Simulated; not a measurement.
# OsO6WSr2, PBE: a self-consistent calculation at fixed positions

Program: an electronic-structure code (development build), plane waves with its own PAW datasets. The cell is a known structure type with other elements put in, then strained and with its atoms displaced. It was generated, and needn't be a real material.

## Input

Lengths are in Å, energies in eV and positions fractional. Keys for the starting density, mixing and convergence are left out.

```yaml
crystal:
  lattice:
    - [0.003655, 5.577871, -0.012616]
    - [5.588194, 0.003655, -0.013755]
    - [2.805706, 2.799734, -3.981814]
  atoms:
    - { symbol: Os, position: [0.991269, 0.002805, 0.99961] }
    - { symbol: O, position: [0.218032, 0.242128, 0.008899] }
    - { symbol: O, position: [0.255058, 0.760306, 0.988595] }
    - { symbol: O, position: [0.76499, 0.748949, 0.007252] }
    - { symbol: O, position: [0.733617, 0.24768, 0.017076] }
    - { symbol: W, position: [0.514706, 0.515683, 0.987288] }
    - { symbol: O, position: [0.242506, 0.239446, 0.519566] }
    - { symbol: O, position: [0.770818, 0.760428, 0.474196] }
    - { symbol: Sr, position: [0.780679, 0.272547, 0.472607] }
    - { symbol: Sr, position: [0.254626, 0.752255, 0.496121] }
kpoints:
  mp_grid: { grid: [4, 4, 5], shift: [0.0, 0.0, 0.0] }
magnetization:
  spin_polarized: false
scf:
  occupations: { method: fermi_dirac }
  lower_state_search: "off"
hamiltonian:
  pseudopotentials: { kind: paw }
  xc: pbe
basis:
  ecutwfc: 420
```

## Result

- Free energy: -32267.1498 eV per cell, -3226.7150 eV per atom (its zero depends on the PAW datasets)
- Energy extrapolated to zero smearing: -32267.0905 eV per cell
- Valence electrons: 86
- k-points at the start of the run: 42
- Spin: not polarised

Electrons near each atom are the smooth valence density's integral over a sphere (radii in Å: Os 1.40, O 0.95, W 1.40, Sr 1.40). The spheres may overlap, only waves up to 11 Å⁻¹ are summed, and the values aren't ionic charges.

| Atom | Electrons |
|---|---|
| Os 1 | 16.15 |
| O 2 | 5.79 |
| O 3 | 5.77 |
| O 4 | 5.84 |
| O 5 | 5.80 |
| W 6 | 12.91 |
| O 7 | 5.78 |
| O 8 | 5.81 |
| Sr 9 | 8.06 |
| Sr 10 | 8.05 |

Long-wave Fourier components of the smooth valence density, as its integral over the cell times exp(-iG·r), in electrons:

| h k l | d, Å | Re | Im |
|---|---|---|---|
| 0 1 1 | 4.580 | 2.30 | 0.04 |
| 1 0 1 | 4.573 | 4.19 | 0.80 |
| 0 1 0 | 4.559 | 2.53 | 0.80 |
| 1 0 0 | 4.554 | 4.92 | 1.44 |
| 0 0 1 | 3.969 | 18.7 | -1.34 |
| 1 1 1 | 3.950 | 18.7 | -0.08 |
| 1 -1 0 | 3.945 | 18.4 | 0.49 |
| 1 1 2 | 2.809 | 15.1 | 0.19 |
| 1 -1 -1 | 2.798 | 14.9 | -0.51 |
| 1 -1 1 | 2.797 | 14.8 | 1.38 |
| 0 2 1 | 2.794 | 14.8 | -0.84 |
| 1 1 0 | 2.790 | 14.7 | -2.79 |
| 2 0 1 | 2.789 | 15.0 | -2.28 |
| 0 1 2 | 2.396 | -0.46 | -0.38 |

This state isn't known to be the ground state.
